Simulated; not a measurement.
# Ti4C2S2, PBEsol with spin-orbit coupling: a self-consistent calculation at fixed positions

Program: an electronic-structure code (development build), plane waves with its own PAW datasets. The cell is strained, with displaced atoms. It was generated, and needn't be a real material.

## Input

Lengths are in Å, energies in eV and positions fractional. Keys for the starting density, mixing and convergence are left out.

```yaml
crystal:
  lattice:
    - [1.682433, 2.943597, -0.002441]
    - [-1.560644, 2.873282, 0.036531]
    - [-0.135978, 0.068673, 11.139339]
  atoms:
    - { symbol: Ti, position: [0.323295, 0.289599, 0.114511], spin: 1, spin_axis: [-0.01221, 0.00616, 0.99991] }
    - { symbol: Ti, position: [0.688505, 0.684384, 0.603552], spin: 1, spin_axis: [-0.01221, 0.00616, 0.99991] }
    - { symbol: Ti, position: [0.331622, 0.278416, 0.412576], spin: 1, spin_axis: [-0.01221, 0.00616, 0.99991] }
    - { symbol: Ti, position: [0.615152, 0.707671, 0.907272], spin: 1, spin_axis: [-0.01221, 0.00616, 0.99991] }
    - { symbol: C, position: [0.977394, 0.968379, 0.016082] }
    - { symbol: C, position: [0.995596, 0.001767, 0.494443] }
    - { symbol: S, position: [0.660621, 0.651028, 0.245096] }
    - { symbol: S, position: [0.318488, 0.393777, 0.757661] }
kpoints:
  mp_grid: { grid: [6, 6, 2], shift: [0.0, 0.5, 0.5] }
magnetization:
  noncollinear: true
  spin_orbit: true
scf:
  occupations: { method: gaussian, width: 0.0132 }
hamiltonian:
  pseudopotentials: { kind: paw_fr }
  xc: pbesol
basis:
  ecutwfc: 420
```

## Result

- Free energy: -12168.6438 eV per cell, -1521.0805 eV per atom (its zero depends on the PAW datasets)
- Energy extrapolated to zero smearing: -12168.6436 eV per cell
- Valence electrons: 68
- k-points at the start of the run: 72
- Spin: spinor wavefunctions
- Total spin moment of the cell: about (0.0, 0.0, 0.1) μB

Electrons near each atom are the smooth valence density's integral over a sphere (radii in Å: Ti 1.40, C 1.06, S 1.32). The spheres may overlap, only waves up to 11 Å⁻¹ are summed, and the values aren't ionic charges. The spin moments are the program's own, under a smooth weight round each atom that overlaps its neighbours', so an atom can show some of a neighbour's spin and they needn't add up to the total.

| Atom | Electrons | Spin moment (x, y, z), μB |
|---|---|---|
| Ti 1 | 11.40 | 0.00, 0.00, 0.01 |
| Ti 2 | 11.13 | 0.00, 0.00, 0.04 |
| Ti 3 | 11.33 | 0.00, 0.00, 0.03 |
| Ti 4 | 11.10 | 0.00, 0.00, 0.01 |
| C 5 | 3.77 | 0.00, 0.00, 0.00 |
| C 6 | 3.88 | 0.00, 0.00, 0.01 |
| S 7 | 5.60 | 0.00, 0.00, 0.00 |
| S 8 | 5.52 | 0.00, 0.00, 0.00 |

Long-wave Fourier components of the smooth valence density, as its integral over the cell times exp(-iG·r), in electrons:

| h k l | d, Å | Re | Im |
|---|---|---|---|
| 0 0 1 | 11.136 | -0.28 | -0.82 |
| 0 0 2 | 5.568 | 10.2 | -1.80 |
| 0 0 3 | 3.712 | -3.40 | -0.45 |
| 1 1 0 | 2.906 | -16.0 | -1.36 |
| 1 0 0 | 2.883 | -12.3 | -1.04 |
| 1 1 1 | 2.821 | 8.99 | 0.87 |
| 1 1 -1 | 2.803 | -5.60 | -2.55 |
| 1 0 -1 | 2.802 | 7.63 | 0.05 |
| 0 0 4 | 2.784 | -12.3 | 4.54 |
| 1 0 1 | 2.781 | -11.2 | -1.22 |
| 0 1 0 | 2.780 | -6.11 | 0.34 |
| 0 1 1 | 2.715 | -11.6 | 0.07 |
| 0 1 -1 | 2.680 | 12.0 | 3.26 |
| 1 1 2 | 2.590 | 0.96 | 1.47 |

This state isn't known to be the ground state.
